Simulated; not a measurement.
# Li8Mn4Si4O16, PBEsol: a self-consistent calculation at fixed positions

Program: an electronic-structure code (development build), plane waves with its own PAW datasets. The cell is a slab in vacuum. It was generated, and needn't be a real material.

## Input

Lengths are in Å, energies in eV and positions fractional. Keys for the starting density, mixing and convergence are left out.

```yaml
crystal:
  lattice:
    - [5.193537, 0.0, 0.0]
    - [-0.203525, 6.123968, 0.0]
    - [0.0, 0.0, 25.4440832]
  atoms:
    - { symbol: Li, position: [0.829848, 0.254802, 0.33851945] }
    - { symbol: Li, position: [0.833921, 0.304024, 0.5344328] }
    - { symbol: Li, position: [0.16262, 0.282045, 0.43661935] }
    - { symbol: Li, position: [0.169123, 0.324403, 0.6346662] }
    - { symbol: Li, position: [0.82961, 0.752753, 0.33687286] }
    - { symbol: Li, position: [0.837338, 0.802893, 0.5353643] }
    - { symbol: Li, position: [0.173294, 0.778117, 0.43731919] }
    - { symbol: Li, position: [0.174464, 0.820153, 0.63219561] }
    - { symbol: Mn, position: [0.330896, 0.509137, 0.33895711] }
    - { symbol: Mn, position: [0.335272, 0.551605, 0.53509587] }
    - { symbol: Mn, position: [0.674764, 0.032257, 0.43649312] }
    - { symbol: Mn, position: [0.674821, 0.082337, 0.63445742] }
    - { symbol: Si, position: [0.318062, 0.006542, 0.33406588] }
    - { symbol: Si, position: [0.322674, 0.056252, 0.53247409] }
    - { symbol: Si, position: [0.681981, 0.528502, 0.43388936] }
    - { symbol: Si, position: [0.683846, 0.575888, 0.6324245] }
    - { symbol: O, position: [0.684195, 0.518027, 0.36729876] }
    - { symbol: O, position: [0.693509, 0.555819, 0.56744095] }
    - { symbol: O, position: [0.324303, 0.035859, 0.46772636] }
    - { symbol: O, position: [0.313623, 0.076518, 0.66593412] }
    - { symbol: O, position: [0.387807, 0.527381, 0.45340156] }
    - { symbol: O, position: [0.385664, 0.583108, 0.65191727] }
    - { symbol: O, position: [0.608982, 0.010645, 0.35320631] }
    - { symbol: O, position: [0.619651, 0.047243, 0.55085018] }
    - { symbol: O, position: [0.179032, 0.226361, 0.3567263] }
    - { symbol: O, position: [0.178285, 0.266794, 0.5542044] }
    - { symbol: O, position: [0.820327, 0.31997, 0.45532767] }
    - { symbol: O, position: [0.823617, 0.367274, 0.65526942] }
    - { symbol: O, position: [0.177732, 0.808735, 0.35779305] }
    - { symbol: O, position: [0.181493, 0.839293, 0.55662782] }
    - { symbol: O, position: [0.818863, 0.748515, 0.45480609] }
    - { symbol: O, position: [0.825275, 0.787151, 0.65391621] }
kpoints:
  mp_grid: { grid: [4, 3, 1], shift: [0.5, 0.5, 0.0] }
magnetization:
  spin_polarized: false
scf:
  occupations: { method: fermi_dirac }
  lower_state_search: "off"
hamiltonian:
  pseudopotentials: { kind: paw }
  xc: pbesol
efield:
  axis: 3
  dipole_correction: true
basis:
  ecutwfc: 420
```

## Result

- Free energy: -28569.7746 eV per cell, -892.8055 eV per atom (its zero depends on the PAW datasets)
- Energy extrapolated to zero smearing: -28569.1077 eV per cell
- Valence electrons: 196
- k-points at the start of the run: 6
- Spin: not polarised

Electrons near each atom are the smooth valence density's integral over a sphere (radii in Å: Li 1.40, Mn 1.40, Si 1.40, O 0.95). The spheres may overlap, only waves up to 11 Å⁻¹ are summed, and the values aren't ionic charges.

| Atom | Electrons |
|---|---|
| Li 1 | 3.61 |
| Li 2 | 3.88 |
| Li 3 | 3.90 |
| Li 4 | 3.77 |
| Li 5 | 3.74 |
| Li 6 | 3.95 |
| Li 7 | 3.80 |
| Li 8 | 3.99 |
| Mn 9 | 14.55 |
| Mn 10 | 14.57 |
| Mn 11 | 14.71 |
| Mn 12 | 14.38 |
| Si 13 | 6.82 |
| Si 14 | 7.42 |
| Si 15 | 7.53 |
| Si 16 | 7.62 |
| O 17 | 5.81 |
| O 18 | 5.80 |
| O 19 | 5.82 |
| O 20 | 5.43 |
| O 21 | 5.83 |
| O 22 | 5.74 |
| O 23 | 5.82 |
| O 24 | 5.81 |
| O 25 | 5.81 |
| O 26 | 5.84 |
| O 27 | 5.88 |
| O 28 | 5.79 |
| O 29 | 5.89 |
| O 30 | 5.84 |
| O 31 | 5.86 |
| O 32 | 5.80 |

Long-wave Fourier components of the smooth valence density, as its integral over the cell times exp(-iG·r), in electrons:

| h k l | d, Å | Re | Im |
|---|---|---|---|
| 0 0 1 | 25.444 | -150 | -3.31 |
| 0 0 2 | 12.722 | 49.0 | 2.48 |
| 0 0 3 | 8.481 | 31.3 | 1.12 |
| 0 0 4 | 6.361 | -43.1 | -2.73 |
| 0 1 0 | 6.124 | -0.82 | -2.26 |
| 0 1 1 | 5.954 | 1.85 | 7.78 |
| 0 1 -1 | 5.954 | -1.74 | -5.46 |
| 0 1 2 | 5.518 | -0.32 | -3.37 |
| 0 1 -2 | 5.518 | 2.32 | 5.91 |
| 1 0 0 | 5.191 | -25.9 | 0.29 |
| 0 0 5 | 5.089 | 2.46 | 0.48 |
| 1 0 1 | 5.086 | 9.41 | 0.20 |
| 1 0 -1 | 5.086 | 30.2 | -3.24 |
| 0 1 3 | 4.965 | -1.55 | -9.71 |

This state isn't known to be the ground state.
